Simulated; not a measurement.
# Mo4Ga8, PBE: a self-consistent calculation at fixed positions

Program: an electronic-structure code (development build), plane waves with its own PAW datasets. The cell is a known structure type with other elements put in, at an estimated volume. It was generated, and needn't be a real material.

## Input

Lengths are in Å, energies in eV and positions fractional. Keys for the starting density, mixing and convergence are left out.

```yaml
crystal:
  lattice:
    - [3.249442, 0.0, 5.767804]
    - [0.0, 5.803829, 0.0]
    - [-6.703445, 0.0, 0.0]
  atoms:
    - { symbol: Mo, position: [0.0147, 0.9912, 0.7838] }
    - { symbol: Mo, position: [0.4853, 0.4912, 0.7162] }
    - { symbol: Mo, position: [0.9853, 0.0088, 0.2162] }
    - { symbol: Mo, position: [0.5147, 0.5088, 0.2838] }
    - { symbol: Ga, position: [0.2345, 0.2212, 0.1207] }
    - { symbol: Ga, position: [0.2655, 0.7212, 0.3793] }
    - { symbol: Ga, position: [0.7655, 0.7788, 0.8793] }
    - { symbol: Ga, position: [0.7345, 0.2788, 0.6207] }
    - { symbol: Ga, position: [0.2985, 0.6981, 0.9084] }
    - { symbol: Ga, position: [0.2015, 0.1981, 0.5916] }
    - { symbol: Ga, position: [0.7015, 0.3019, 0.0916] }
    - { symbol: Ga, position: [0.7985, 0.8019, 0.4084] }
kpoints:
  mp_grid: { grid: [3, 3, 3], shift: [0.0, 0.5, 0.0] }
magnetization:
  spin_polarized: false
scf:
  occupations: { method: fermi_dirac }
  lower_state_search: "off"
hamiltonian:
  pseudopotentials: { kind: paw }
  xc: pbe
basis:
  ecutwfc: 420
```

## Result

- Free energy: -50076.8050 eV per cell, -4173.0671 eV per atom (its zero depends on the PAW datasets)
- Energy extrapolated to zero smearing: -50076.6078 eV per cell
- Valence electrons: 160
- k-points at the start of the run: 10
- Spin: not polarised

Electrons near each atom are the smooth valence density's integral over a sphere (radii in Å: Mo 1.40, Ga 1.40). The spheres may overlap, only waves up to 11 Å⁻¹ are summed, and the values aren't ionic charges.

| Atom | Electrons |
|---|---|
| Mo 1 | 13.14 |
| Mo 2 | 13.14 |
| Mo 3 | 13.14 |
| Mo 4 | 13.14 |
| Ga 5 | 12.44 |
| Ga 6 | 12.44 |
| Ga 7 | 12.44 |
| Ga 8 | 12.44 |
| Ga 9 | 12.27 |
| Ga 10 | 12.27 |
| Ga 11 | 12.27 |
| Ga 12 | 12.27 |

Long-wave Fourier components of the smooth valence density, as its integral over the cell times exp(-iG·r), in electrons:

| h k l | d, Å | Re | Im |
|---|---|---|---|
| 1 0 -1 | 5.751 | 4.95 | 0.00 |
| 0 1 1 | 4.117 | 2.71 | 0.00 |
| 0 1 -1 | 4.117 | 2.71 | 0.00 |
| 1 1 0 | 4.091 | 44.8 | 0.00 |
| 1 -1 0 | 4.091 | 44.8 | 0.00 |
| 1 1 -1 | 4.085 | 0.41 | 0.00 |
| 1 -1 -1 | 4.085 | -0.41 | 0.00 |
| 1 0 1 | 3.361 | -2.99 | 0.00 |
| 0 0 2 | 2.920 | -11.2 | 0.00 |
| 1 1 1 | 2.909 | 3.23 | 0.00 |
| 1 -1 1 | 2.909 | -3.23 | 0.00 |
| 1 1 -2 | 2.902 | -10.7 | 0.00 |
| 1 -1 -2 | 2.902 | -10.7 | 0.00 |
| 0 2 0 | 2.902 | -31.8 | 0.00 |

This state isn't known to be the ground state.
